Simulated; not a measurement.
# Sn2As2Ca2, HSE06: a self-consistent calculation at fixed positions

Program: an electronic-structure code (development build), plane waves with its own PAW datasets. The cell is a known structure type with other elements put in, at an estimated volume. It was generated, and needn't be a real material.

## Input

Lengths are in Å, energies in eV and positions fractional. Keys for the starting density, mixing and convergence are left out.

```yaml
crystal:
  lattice:
    - [2.055755, 3.56067, 0.0]
    - [-2.055755, 3.56067, 0.0]
    - [0.0, 0.0, 12.048824]
  atoms:
    - { symbol: Sn, position: [0.0, 0.0, 0.35787] }
    - { symbol: Sn, position: [0.0, 0.0, 0.85787] }
    - { symbol: As, position: [0.33333, 0.33334, 0.4737] }
    - { symbol: As, position: [0.66667, 0.66666, 0.9737] }
    - { symbol: Ca, position: [0.66667, 0.66666, 0.6437] }
    - { symbol: Ca, position: [0.33333, 0.33334, 0.1437] }
kpoints:
  mp_grid: { grid: [3, 3, 1], shift: [0, 0, 0] }
magnetization:
  spin_polarized: false
scf:
  occupations: { method: fermi_dirac }
hamiltonian:
  pseudopotentials: { kind: paw }
  xc: hse06
basis:
  ecutwfc: 420
```

## Result

The hybrid ran on the mesh above. Its free energy and density were then corrected to a 5×5×2 mesh, by adding the change that a PBE run showed between the two meshes.

- Free energy: -25409.2644 eV per cell, -4234.8774 eV per atom (its zero depends on the PAW datasets)
- Valence electrons: 78
- k-points at the start of the run: 3
- Spin: not polarised

Electrons near each atom are the smooth valence density's integral over a sphere (radii in Å: Sn 1.40, As 1.40, Ca 1.40). The spheres may overlap, only waves up to 11 Å⁻¹ are summed, and the values aren't ionic charges.

| Atom | Electrons |
|---|---|
| Sn 1 | 12.16 |
| Sn 2 | 12.16 |
| As 3 | 14.08 |
| As 4 | 14.08 |
| Ca 5 | 8.32 |
| Ca 6 | 8.32 |

Long-wave Fourier components of the smooth valence density, as its integral over the cell times exp(-iG·r), in electrons:

| h k l | d, Å | Re | Im |
|---|---|---|---|
| 0 0 2 | 6.024 | 16.4 | 16.0 |
| 0 1 0 | 3.561 | 1.07 | 0.00 |
| 1 0 0 | 3.561 | 1.07 | 0.00 |
| 1 1 0 | 3.561 | 1.07 | 0.00 |
| 0 1 1 | 3.415 | -11.3 | 12.1 |
| 0 1 -1 | 3.415 | 11.3 | 12.1 |
| 1 0 1 | 3.415 | -11.3 | 12.1 |
| 1 0 -1 | 3.415 | 11.3 | 12.1 |
| 1 1 1 | 3.415 | 11.3 | -12.1 |
| 1 1 -1 | 3.415 | -11.3 | -12.1 |
| 0 1 2 | 3.065 | -12.0 | 18.4 |
| 0 1 -2 | 3.065 | -12.0 | -18.4 |
| 1 0 2 | 3.065 | -12.0 | 18.4 |
| 1 0 -2 | 3.065 | -12.0 | -18.4 |

This state isn't known to be the ground state.
